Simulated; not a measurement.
# Li8P4Cu4, PBE: a self-consistent calculation at fixed positions

Program: an electronic-structure code (development build), plane waves with its own PAW datasets. The cell is strained, with displaced atoms. It was generated, and needn't be a real material.

## Input

Lengths are in Å, energies in eV and positions fractional. Keys for the starting density, mixing and convergence are left out.

```yaml
crystal:
  lattice:
    - [6.147032, 3.656782, -0.011473]
    - [-1.915162, 3.424949, 0.007731]
    - [-0.018336, 0.006461, 7.444498]
  atoms:
    - { symbol: Li, position: [0.167522, 0.496405, 0.575406] }
    - { symbol: Li, position: [0.659956, 0.004781, 0.572643] }
    - { symbol: Li, position: [0.330074, 0.003803, 0.421891] }
    - { symbol: Li, position: [0.828554, 0.50497, 0.416502] }
    - { symbol: Li, position: [0.162208, 0.489925, 0.886326] }
    - { symbol: Li, position: [0.6634, 0.002708, 0.882717] }
    - { symbol: Li, position: [0.328869, 0.00971, 0.116267] }
    - { symbol: Li, position: [0.830943, 0.513811, 0.121623] }
    - { symbol: P, position: [0.178426, 0.503537, 0.244078] }
    - { symbol: P, position: [0.658848, 0.996476, 0.242672] }
    - { symbol: P, position: [0.335878, 0.011246, 0.761718] }
    - { symbol: P, position: [0.829432, 0.491204, 0.765794] }
    - { symbol: Cu, position: [0.002717, 0.989978, 0.22874] }
    - { symbol: Cu, position: [0.499271, 0.49264, 0.229145] }
    - { symbol: Cu, position: [0.999191, 0.009218, 0.770721] }
    - { symbol: Cu, position: [0.503385, 0.483529, 0.768922] }
kpoints:
  mp_grid: { grid: [3, 5, 3], shift: [0.0, 0.0, 0.0] }
magnetization:
  spin_polarized: false
scf:
  occupations: { method: fermi_dirac }
  lower_state_search: "off"
hamiltonian:
  pseudopotentials: { kind: paw }
  xc: pbe
basis:
  ecutwfc: 420
```

## Result

- Free energy: -31168.9945 eV per cell, -1948.0622 eV per atom (its zero depends on the PAW datasets)
- Energy extrapolated to zero smearing: -31168.9756 eV per cell
- Valence electrons: 120
- k-points at the start of the run: 23
- Spin: not polarised

Electrons near each atom are the smooth valence density's integral over a sphere (radii in Å: Li 1.40, P 1.39, Cu 1.40). The spheres may overlap, only waves up to 11 Å⁻¹ are summed, and the values aren't ionic charges.

| Atom | Electrons |
|---|---|
| Li 1 | 2.89 |
| Li 2 | 2.91 |
| Li 3 | 2.95 |
| Li 4 | 2.88 |
| Li 5 | 3.14 |
| Li 6 | 3.21 |
| Li 7 | 3.23 |
| Li 8 | 3.15 |
| P 9 | 4.79 |
| P 10 | 4.79 |
| P 11 | 4.76 |
| P 12 | 4.76 |
| Cu 13 | 18.69 |
| Cu 14 | 18.85 |
| Cu 15 | 18.74 |
| Cu 16 | 18.80 |

Long-wave Fourier components of the smooth valence density, as the integral over the cell of the density times exp(-iG·r), in electrons:

| h k l | d, Å | Re | Im |
|---|---|---|---|
| 0 0 1 | 7.444 | 8.88 | -0.28 |
| 1 0 0 | 7.150 | -0.69 | -0.15 |
| 1 0 -1 | 5.165 | 1.39 | -0.04 |
| 1 0 1 | 5.148 | -0.58 | 0.23 |
| 0 1 0 | 3.923 | 0.08 | -2.80 |
| 0 0 2 | 3.722 | -66.3 | 0.19 |
| 2 0 0 | 3.575 | 49.0 | -1.21 |
| 1 1 0 | 3.479 | 48.5 | 1.99 |
| 0 1 1 | 3.476 | 3.53 | -0.13 |
| 0 1 -1 | 3.465 | -3.23 | -0.46 |
| 1 -1 0 | 3.401 | 49.1 | -3.15 |
| 1 0 -2 | 3.306 | 0.70 | -0.62 |
| 1 0 2 | 3.297 | -0.18 | 0.14 |
| 2 0 -1 | 3.227 | 7.45 | -0.45 |

This state isn't known to be the ground state.
